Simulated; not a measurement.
# In4N4, r2SCAN: a self-consistent calculation at fixed positions

Program: an electronic-structure code (development build), plane waves with its own PAW datasets. The cell is strained, with displaced atoms. It was generated, and needn't be a real material. It carries a charge of -1 e.

## Input

Lengths are in Å, energies in eV and positions fractional. Keys for the starting density, mixing and convergence are left out.

```yaml
crystal:
  lattice:
    - [5.425489, 3.133432, 0.000583]
    - [-1.807754, 3.132146, -0.000162]
    - [0.0006, 4.5e-05, 5.829218]
  atoms:
    - { symbol: In, position: [0.18198, 0.493173, 0.99658] }
    - { symbol: In, position: [0.659218, 0.994129, 0.993337] }
    - { symbol: In, position: [0.323621, 0.979876, 0.491971] }
    - { symbol: In, position: [0.832563, 0.481596, 0.486545] }
    - { symbol: "N", position: [0.160036, 0.517949, 0.397364] }
    - { symbol: "N", position: [0.665312, 0.023263, 0.399174] }
    - { symbol: "N", position: [0.343055, 0.004209, 0.891595] }
    - { symbol: "N", position: [0.838735, 0.488978, 0.889228] }
kpoints:
  mp_grid: { grid: [3, 5, 3], shift: [0.0, 0.5, 0.5] }
magnetization:
  spin_polarized: false
scf:
  occupations: { method: fermi_dirac }
  lower_state_search: "off"
hamiltonian:
  pseudopotentials: { kind: paw }
  xc: r2scan
total_charge: -1
basis:
  ecutwfc: 500
```

## Result

- Free energy: -23975.8765 eV per cell, -2996.9846 eV per atom (its zero depends on the PAW datasets)
- Energy extrapolated to zero smearing: -23975.8500 eV per cell
- Valence electrons: 73
- k-points at the start of the run: 23
- Spin: not polarised

Electrons near each atom are the smooth valence density's integral over a sphere (radii in Å: In 1.40, N 1.02). The spheres may overlap, only waves up to 11 Å⁻¹ are summed, and the values aren't ionic charges.

| Atom | Electrons |
|---|---|
| In 1 | 11.64 |
| In 2 | 11.68 |
| In 3 | 11.70 |
| In 4 | 11.75 |
| N 5 | 4.91 |
| N 6 | 4.87 |
| N 7 | 4.91 |
| N 8 | 4.81 |

Long-wave Fourier components of the smooth valence density, as the integral over the cell of the density times exp(-iG·r), in electrons:

| h k l | d, Å | Re | Im |
|---|---|---|---|
| 1 0 0 | 6.265 | -0.81 | -0.87 |
| 0 0 1 | 5.829 | -0.23 | -0.41 |
| 1 0 1 | 4.268 | -1.77 | -0.89 |
| 1 0 -1 | 4.267 | -1.86 | -0.01 |
| 0 1 0 | 3.616 | -0.01 | -0.47 |
| 2 0 0 | 3.133 | -23.5 | 0.12 |
| 1 1 0 | 3.132 | -20.5 | -0.68 |
| 1 -1 0 | 3.132 | -24.6 | 0.80 |
| 0 1 -1 | 3.073 | -0.09 | -0.72 |
| 0 1 1 | 3.073 | 0.15 | 0.14 |
| 0 0 2 | 2.915 | 32.6 | 16.2 |
| 2 0 1 | 2.760 | -5.54 | -13.7 |
| 1 1 1 | 2.759 | 3.27 | 15.5 |
| 1 1 -1 | 2.759 | -8.44 | 16.4 |

This state isn't known to be the ground state.
